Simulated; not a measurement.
# Se6Lu6, a composed functional: a self-consistent calculation at fixed positions

Program: an electronic-structure code (development build), plane waves with its own PAW datasets. The cell is a slab in vacuum. It was generated, and needn't be a real material.

## Input

Lengths are in Å, energies in eV and positions fractional. Keys for the starting density, mixing and convergence are left out.

```yaml
crystal:
  lattice:
    - [3.912723, 0.0, 0.0]
    - [-0.136586, 4.049791, 0.0]
    - [0.0, 0.0, 27.755603]
  atoms:
    - { symbol: Se, position: [0.246155, 0.754156, 0.051516] }
    - { symbol: Se, position: [0.73954, 0.305248, 0.155192] }
    - { symbol: Se, position: [0.243149, 0.824658, 0.257855] }
    - { symbol: Se, position: [0.732381, 0.384487, 0.359319] }
    - { symbol: Se, position: [0.210497, 0.92251, 0.462343] }
    - { symbol: Se, position: [0.714133, 0.446305, 0.563692] }
    - { symbol: Lu, position: [0.775476, 0.28031, 0.050915] }
    - { symbol: Lu, position: [0.232488, 0.825053, 0.155566] }
    - { symbol: Lu, position: [0.741939, 0.338284, 0.255666] }
    - { symbol: Lu, position: [0.215321, 0.881501, 0.359629] }
    - { symbol: Lu, position: [0.715752, 0.386776, 0.464212] }
    - { symbol: Lu, position: [0.210076, 0.952697, 0.566583] }
kpoints:
  mp_grid: { grid: [5, 5, 1], shift: [0.0, 0.0, 0.0] }
magnetization:
  spin_polarized: false
scf:
  occupations: { method: fermi_dirac }
  lower_state_search: "off"
hamiltonian:
  pseudopotentials: { kind: paw }
  xc: { exchange: r2scan, correlation: pbesol }
basis:
  ecutwfc: 500
```

## Result

- Free energy: -121457.1816 eV per cell, -10121.4318 eV per atom (its zero depends on the PAW datasets)
- Energy extrapolated to zero smearing: -121457.0745 eV per cell
- Valence electrons: 246
- k-points at the start of the run: 13
- Spin: not polarised

Electrons near each atom are the smooth valence density's integral over a sphere (radii in Å: Se 1.40, Lu 1.40). The spheres may overlap, only waves up to 11 Å⁻¹ are summed, and the values aren't ionic charges.

| Atom | Electrons |
|---|---|
| Se 1 | 15.25 |
| Se 2 | 15.31 |
| Se 3 | 15.32 |
| Se 4 | 15.30 |
| Se 5 | 15.31 |
| Se 6 | 15.26 |
| Lu 7 | 22.82 |
| Lu 8 | 22.88 |
| Lu 9 | 22.89 |
| Lu 10 | 22.87 |
| Lu 11 | 22.91 |
| Lu 12 | 22.81 |

Long-wave Fourier components of the smooth valence density, as its integral over the cell times exp(-iG·r), in electrons:

| h k l | d, Å | Re | Im |
|---|---|---|---|
| 0 0 1 | 27.756 | -43.1 | -112 |
| 0 0 2 | 13.878 | 32.6 | -30.2 |
| 0 0 3 | 9.252 | -19.8 | -8.03 |
| 0 0 4 | 6.939 | 5.81 | -38.1 |
| 0 0 5 | 5.551 | 9.93 | -2.28 |
| 0 0 6 | 4.626 | -15.2 | -26.1 |
| 0 1 0 | 4.050 | 4.63 | -6.85 |
| 0 1 1 | 4.007 | -7.35 | 0.89 |
| 0 1 -1 | 4.007 | -5.02 | -2.35 |
| 0 0 7 | 3.965 | 16.4 | -31.6 |
| 1 0 0 | 3.910 | 8.07 | 0.45 |
| 0 1 2 | 3.888 | 0.71 | -12.3 |
| 0 1 -2 | 3.888 | -0.60 | -4.08 |
| 1 0 1 | 3.872 | 3.86 | 2.73 |

This state isn't known to be the ground state.
